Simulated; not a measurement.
# CoTi, r2SCAN: a self-consistent calculation at fixed positions

Program: an electronic-structure code (development build), plane waves with its own PAW datasets. The cell is a known structure type with other elements put in, then strained and with its atoms displaced. It was generated, and needn't be a real material.

## Input

Lengths are in Å, energies in eV and positions fractional. Keys for the starting density, mixing and convergence are left out.

```yaml
crystal:
  lattice:
    - [3.015971, -0.032908, -0.028695]
    - [-0.032908, 3.063943, -0.013914]
    - [-0.028695, -0.013914, 3.109115]
  atoms:
    - { symbol: Co, position: [0.025905, 0.037397, 0.947679] }
    - { symbol: Ti, position: [0.487156, 0.454552, 0.484937] }
kpoints:
  mp_grid: { grid: [6, 6, 6], shift: [0.5, 0.0, 0.0] }
magnetization:
  spin_polarized: false
scf:
  occupations: { method: fermi_dirac, width: 0.0699 }
  lower_state_search: "off"
hamiltonian:
  pseudopotentials: { kind: paw }
  xc: r2scan
basis:
  ecutwfc: 500
```

## Result

- Free energy: -7636.1622 eV per cell, -3818.0811 eV per atom (its zero depends on the PAW datasets)
- Energy extrapolated to zero smearing: -7636.1392 eV per cell
- Valence electrons: 29
- k-points at the start of the run: 108
- Spin: not polarised

Electrons near each atom are the smooth valence density's integral over a sphere (radii in Å: Co 1.39, Ti 1.40). The spheres may overlap, only waves up to 11 Å⁻¹ are summed, and the values aren't ionic charges.

| Atom | Electrons |
|---|---|
| Co 1 | 16.82 |
| Ti 2 | 10.96 |

Long-wave Fourier components of the smooth valence density, as its integral over the cell times exp(-iG·r), in electrons:

| h k l | d, Å | Re | Im |
|---|---|---|---|
| 0 0 1 | 3.109 | 4.76 | 3.48 |
| 0 1 0 | 3.063 | 5.35 | -5.11 |
| 1 0 0 | 3.015 | 5.27 | -2.67 |
| 0 1 -1 | 2.192 | 13.9 | -4.49 |
| 1 0 -1 | 2.185 | 14.3 | -4.92 |
| 1 -1 0 | 2.173 | 15.4 | -0.33 |
| 0 1 1 | 2.172 | 15.0 | 2.91 |
| 1 0 1 | 2.144 | 15.1 | 2.57 |
| 1 1 0 | 2.126 | 14.0 | -2.07 |
| 1 -1 -1 | 1.787 | 4.34 | -0.95 |
| 1 -1 1 | 1.775 | 3.77 | 3.75 |
| 1 1 -1 | 1.771 | 2.42 | -6.71 |
| 1 1 1 | 1.739 | 4.76 | -2.32 |
| 0 0 2 | 1.554 | 8.98 | 5.12 |

This state isn't known to be the ground state.
